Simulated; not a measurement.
# Th6Ge4, PBE: a self-consistent calculation at fixed positions

Program: an electronic-structure code (development build), plane waves with its own PAW datasets. The cell is strained, with displaced atoms. It was generated, and needn't be a real material.

## Input

Lengths are in Å, energies in eV and positions fractional. Keys for the starting density, mixing and convergence are left out.

```yaml
crystal:
  lattice:
    - [8.134292, -0.0382, 0.075254]
    - [-0.0382, 7.88362, 0.126956]
    - [0.039695, 0.066967, 4.093994]
  atoms:
    - { symbol: Th, position: [0.00615, 0.006612, 0.986911] }
    - { symbol: Th, position: [0.502014, 0.49623, 0.012067] }
    - { symbol: Th, position: [0.176902, 0.678298, 0.502191] }
    - { symbol: Th, position: [0.317192, 0.182537, 0.496976] }
    - { symbol: Th, position: [0.821284, 0.315416, 0.515533] }
    - { symbol: Th, position: [0.680163, 0.813662, 0.493059] }
    - { symbol: Ge, position: [0.396235, 0.887684, 0.990642] }
    - { symbol: Ge, position: [0.109865, 0.387105, 0.993338] }
    - { symbol: Ge, position: [0.602375, 0.104465, 0.99703] }
    - { symbol: Ge, position: [0.893798, 0.604421, 0.990989] }
kpoints:
  mp_grid: { grid: [3, 3, 5], shift: [0.0, 0.0, 0.5] }
magnetization:
  spin_polarized: false
scf:
  occupations: { method: fermi_dirac }
  lower_state_search: "off"
hamiltonian:
  pseudopotentials: { kind: paw }
  xc: pbe
basis:
  ecutwfc: 420
```

## Result

- Free energy: -96588.3906 eV per cell, -9658.8391 eV per atom (its zero depends on the PAW datasets)
- Energy extrapolated to zero smearing: -96588.2586 eV per cell
- Valence electrons: 128
- k-points at the start of the run: 23
- Spin: not polarised

Electrons near each atom are the smooth valence density's integral over a sphere (radii in Å: Th 1.40, Ge 1.40). The spheres may overlap, only waves up to 11 Å⁻¹ are summed, and the values aren't ionic charges.

| Atom | Electrons |
|---|---|
| Th 1 | 8.61 |
| Th 2 | 8.61 |
| Th 3 | 8.59 |
| Th 4 | 8.63 |
| Th 5 | 8.60 |
| Th 6 | 8.60 |
| Ge 7 | 13.16 |
| Ge 8 | 13.18 |
| Ge 9 | 13.16 |
| Ge 10 | 13.15 |

Long-wave Fourier components of the smooth valence density, as its integral over the cell times exp(-iG·r), in electrons:

| h k l | d, Å | Re | Im |
|---|---|---|---|
| 1 0 0 | 8.133 | -0.09 | -0.62 |
| 0 1 0 | 7.880 | -0.32 | -0.77 |
| 1 -1 0 | 5.688 | -18.7 | 0.61 |
| 1 1 0 | 5.631 | -20.1 | -1.22 |
| 0 0 1 | 4.092 | 32.5 | 2.36 |
| 2 0 0 | 4.066 | 7.55 | -0.92 |
| 0 2 0 | 3.940 | 5.12 | -0.27 |
| 1 0 1 | 3.684 | -0.75 | 1.08 |
| 0 1 1 | 3.681 | 0.39 | -0.09 |
| 2 -1 0 | 3.628 | 12.2 | -0.72 |
| 1 0 -1 | 3.627 | -0.54 | -1.77 |
| 2 1 0 | 3.599 | -10.4 | -0.52 |
| 0 1 -1 | 3.584 | 0.01 | -0.65 |
| 1 -2 0 | 3.560 | -11.9 | 1.62 |

This state isn't known to be the ground state.
